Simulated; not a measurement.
# O9P3KNi, PBE: a self-consistent calculation at fixed positions

Program: an electronic-structure code (development build), plane waves with its own PAW datasets. The cell is disordered. It was generated, and needn't be a real material.

## Input

Lengths are in Å, energies in eV and positions fractional. Keys for the starting density, mixing and convergence are left out.

```yaml
crystal:
  lattice:
    - [6.394005, 1.514361, -0.012231]
    - [0.224695, 5.431134, 0.153468]
    - [-0.358143, -0.528054, 6.544032]
  atoms:
    - { symbol: O, position: [0.452032, 0.083894, 0.500955] }
    - { symbol: O, position: [0.412875, 0.762646, 0.362962] }
    - { symbol: O, position: [0.125773, 0.928766, 0.801376] }
    - { symbol: P, position: [0.221364, 0.473654, 0.709341] }
    - { symbol: P, position: [0.261803, 0.426945, 0.310192] }
    - { symbol: P, position: [0.610412, 0.158086, 0.809184] }
    - { symbol: O, position: [0.498624, 0.062355, 0.187172] }
    - { symbol: O, position: [0.800021, 0.256849, 0.500377] }
    - { symbol: O, position: [0.163243, 0.944372, 0.163457] }
    - { symbol: K, position: [0.818462, 0.595567, 0.025575] }
    - { symbol: O, position: [0.127591, 0.121428, 0.472319] }
    - { symbol: O, position: [0.43591, 0.761492, 0.701571] }
    - { symbol: O, position: [0.247347, 0.191833, 0.977151] }
    - { symbol: Ni, position: [0.841749, 0.790383, 0.535321] }
kpoints:
  mp_grid: { grid: [3, 4, 3], shift: [0.0, 0.5, 0.5] }
magnetization:
  spin_polarized: false
scf:
  occupations: { method: fermi_dirac }
  lower_state_search: "off"
hamiltonian:
  pseudopotentials: { kind: paw }
  xc: pbe
basis:
  ecutwfc: 420
```

## Result

- Free energy: -14712.5975 eV per cell, -1050.8998 eV per atom (its zero depends on the PAW datasets)
- Energy extrapolated to zero smearing: -14712.3531 eV per cell
- Valence electrons: 96
- k-points at the start of the run: 18
- Spin: not polarised

Electrons near each atom are the smooth valence density's integral over a sphere (radii in Å: O 0.95, P 1.39, K 1.40, Ni 1.38). The spheres may overlap, only waves up to 11 Å⁻¹ are summed, and the values aren't ionic charges.

| Atom | Electrons |
|---|---|
| O 1 | 5.27 |
| O 2 | 5.20 |
| O 3 | 5.18 |
| P 4 | 3.85 |
| P 5 | 3.79 |
| P 6 | 3.74 |
| O 7 | 5.24 |
| O 8 | 5.21 |
| O 9 | 5.15 |
| K 10 | 7.80 |
| O 11 | 5.18 |
| O 12 | 5.21 |
| O 13 | 5.23 |
| Ni 14 | 16.78 |

Long-wave Fourier components of the smooth valence density, as the integral over the cell of the density times exp(-iG·r), in electrons:

| h k l | d, Å | Re | Im |
|---|---|---|---|
| 0 0 1 | 6.553 | -19.5 | 2.58 |
| 1 0 0 | 6.314 | 1.38 | -4.08 |
| 0 1 0 | 5.232 | 19.8 | 10.7 |
| 1 0 -1 | 4.692 | 2.24 | -14.5 |
| 1 1 0 | 4.692 | -14.8 | -3.73 |
| 1 0 1 | 4.414 | -5.61 | -6.20 |
| 0 1 -1 | 4.162 | -2.68 | -6.90 |
| 0 1 1 | 4.019 | -11.8 | -10.2 |
| 1 1 -1 | 3.963 | 4.79 | -11.3 |
| 1 1 1 | 3.682 | -3.34 | -4.39 |
| 1 -1 0 | 3.585 | 8.15 | -13.7 |
| 0 0 2 | 3.277 | 17.6 | -6.14 |
| 1 -1 -1 | 3.159 | -2.30 | -13.8 |
| 2 0 0 | 3.157 | -9.00 | 13.7 |

This state isn't known to be the ground state. Spin polarisation was switched off, and a magnetic state may lie much lower.
